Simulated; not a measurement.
# BaSnAg2S4, r2SCAN: a self-consistent calculation at fixed positions

Program: an electronic-structure code (development build), plane waves with its own PAW datasets. The cell is a known structure type with other elements put in, then strained and with its atoms displaced. It was generated, and needn't be a real material.

## Input

Lengths are in Å, energies in eV and positions fractional. Keys for the starting density, mixing and convergence are left out.

```yaml
crystal:
  lattice:
    - [-3.434633, 3.646656, 4.051611]
    - [3.459868, -3.639219, 4.066457]
    - [3.457838, 3.661235, -4.044921]
  atoms:
    - { symbol: Ba, position: [0.00308, 0.010722, 0.995543] }
    - { symbol: Sn, position: [0.489818, 0.499269, 0.993327] }
    - { symbol: Ag, position: [0.691862, 0.189377, 0.49453] }
    - { symbol: Ag, position: [0.312935, 0.813568, 0.517074] }
    - { symbol: S, position: [0.524445, 0.519963, 0.396469] }
    - { symbol: S, position: [0.133744, 0.113068, 0.594611] }
    - { symbol: S, position: [0.481835, 0.886348, 0.025486] }
    - { symbol: S, position: [0.87621, 0.475689, 0.995831] }
kpoints:
  mp_grid: { grid: [4, 4, 4], shift: [0.0, 0.5, 0.5] }
magnetization:
  spin_polarized: false
scf:
  occupations: { method: fermi_dirac }
  lower_state_search: "off"
hamiltonian:
  pseudopotentials: { kind: paw }
  xc: r2scan
basis:
  ecutwfc: 500
```

## Result

- Free energy: -30841.4980 eV per cell, -3855.1873 eV per atom (its zero depends on the PAW datasets)
- Energy extrapolated to zero smearing: -30841.4973 eV per cell
- Valence electrons: 86
- k-points at the start of the run: 32
- Spin: not polarised

Electrons near each atom are the smooth valence density's integral over a sphere (radii in Å: Ba 1.40, Sn 1.40, Ag 1.40, S 1.32). The spheres may overlap, only waves up to 11 Å⁻¹ are summed, and the values aren't ionic charges.

| Atom | Electrons |
|---|---|
| Ba 1 | 7.31 |
| Sn 2 | 12.24 |
| Ag 3 | 18.04 |
| Ag 4 | 18.01 |
| S 5 | 5.32 |
| S 6 | 5.36 |
| S 7 | 5.38 |
| S 8 | 5.30 |

Long-wave Fourier components of the smooth valence density, as the integral over the cell of the density times exp(-iG·r), in electrons:

| h k l | d, Å | Re | Im |
|---|---|---|---|
| 1 0 0 | 5.436 | -19.7 | -0.68 |
| 0 1 -1 | 5.426 | -18.0 | -0.25 |
| 0 1 0 | 5.281 | 5.71 | -0.73 |
| 1 0 -1 | 5.249 | 3.05 | -0.65 |
| 0 0 1 | 5.040 | -13.3 | 0.99 |
| 1 -1 0 | 5.008 | -13.4 | 0.32 |
| 1 1 -1 | 4.059 | -16.9 | -0.63 |
| 1 -1 1 | 3.654 | 31.5 | 0.63 |
| 1 -1 -1 | 3.459 | 29.7 | 1.23 |
| 1 1 0 | 3.170 | 30.1 | -8.42 |
| 0 2 -1 | 3.158 | 30.8 | 7.59 |
| 1 1 -2 | 3.152 | 32.8 | -8.36 |
| 2 0 -1 | 3.148 | 32.0 | 9.43 |
| 1 0 1 | 3.013 | 7.65 | 4.66 |

This state isn't known to be the ground state.
